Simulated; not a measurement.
# Pd2Cl4Br, PBEsol: a self-consistent calculation at fixed positions

Program: an electronic-structure code (development build), plane waves with its own PAW datasets. The cell is a crystal's, with a point defect. It was generated, and needn't be a real material.

## Input

Lengths are in Å, energies in eV and positions fractional. Keys for the starting density, mixing and convergence are left out.

```yaml
crystal:
  lattice:
    - [4.145833, -0.195404, 0.006237]
    - [-0.171299, 3.740728, -0.090287]
    - [0.018008, -0.297351, 11.335757]
  atoms:
    - { symbol: Pd, position: [0.009099, 0.468365, 0.998076] }
    - { symbol: Pd, position: [0.516738, 0.989889, 0.505295] }
    - { symbol: Cl, position: [0.184193, 0.009365, 0.127355] }
    - { symbol: Cl, position: [0.329795, 0.497997, 0.620236] }
    - { symbol: Cl, position: [0.6478, 0.516047, 0.363715] }
    - { symbol: Cl, position: [0.845899, 0.048814, 0.867013] }
    - { symbol: Br, position: [0.349126, 0.240384, 0.82082] }
kpoints:
  mp_grid: { grid: [4, 5, 2], shift: [0.5, 0.0, 0.0] }
magnetization:
  spin_polarized: false
scf:
  occupations: { method: fermi_dirac }
  lower_state_search: "off"
hamiltonian:
  pseudopotentials: { kind: paw }
  xc: pbesol
total_charge: -2
basis:
  ecutwfc: 420
```

## Result

- Free energy: -20779.7283 eV per cell, -2968.5326 eV per atom (its zero depends on the PAW datasets)
- Energy extrapolated to zero smearing: -20779.6533 eV per cell
- Valence electrons: 73
- k-points at the start of the run: 20
- Spin: not polarised

Electrons near each atom are the smooth valence density's integral over a sphere (radii in Å: Pd 1.40, Cl 1.28, Br 1.40). The spheres may overlap, only waves up to 11 Å⁻¹ are summed, and the values aren't ionic charges.

| Atom | Electrons |
|---|---|
| Pd 1 | 17.54 |
| Pd 2 | 17.32 |
| Cl 3 | 6.28 |
| Cl 4 | 6.37 |
| Cl 5 | 6.25 |
| Cl 6 | 6.62 |
| Br 7 | 6.48 |

Long-wave Fourier components of the smooth valence density, as its integral over the cell times exp(-iG·r), in electrons:

| h k l | d, Å | Re | Im |
|---|---|---|---|
| 0 0 1 | 11.325 | 2.70 | 6.30 |
| 0 0 2 | 5.663 | 26.9 | 3.38 |
| 1 0 0 | 4.133 | -3.05 | -3.74 |
| 1 0 -1 | 3.883 | 30.1 | -2.27 |
| 1 0 1 | 3.882 | 35.4 | -4.88 |
| 0 0 3 | 3.775 | -3.96 | 1.58 |
| 0 1 0 | 3.725 | 0.21 | -6.81 |
| 0 1 -1 | 3.592 | -18.7 | -7.00 |
| 0 1 1 | 3.487 | -9.88 | -5.54 |
| 1 0 -2 | 3.339 | 12.6 | 1.65 |
| 1 0 2 | 3.338 | -9.98 | 1.24 |
| 0 1 -2 | 3.186 | -3.07 | 1.63 |
| 0 1 2 | 3.043 | 2.66 | -1.01 |
| 1 -1 0 | 2.904 | -13.8 | 3.72 |

This state isn't known to be the ground state.
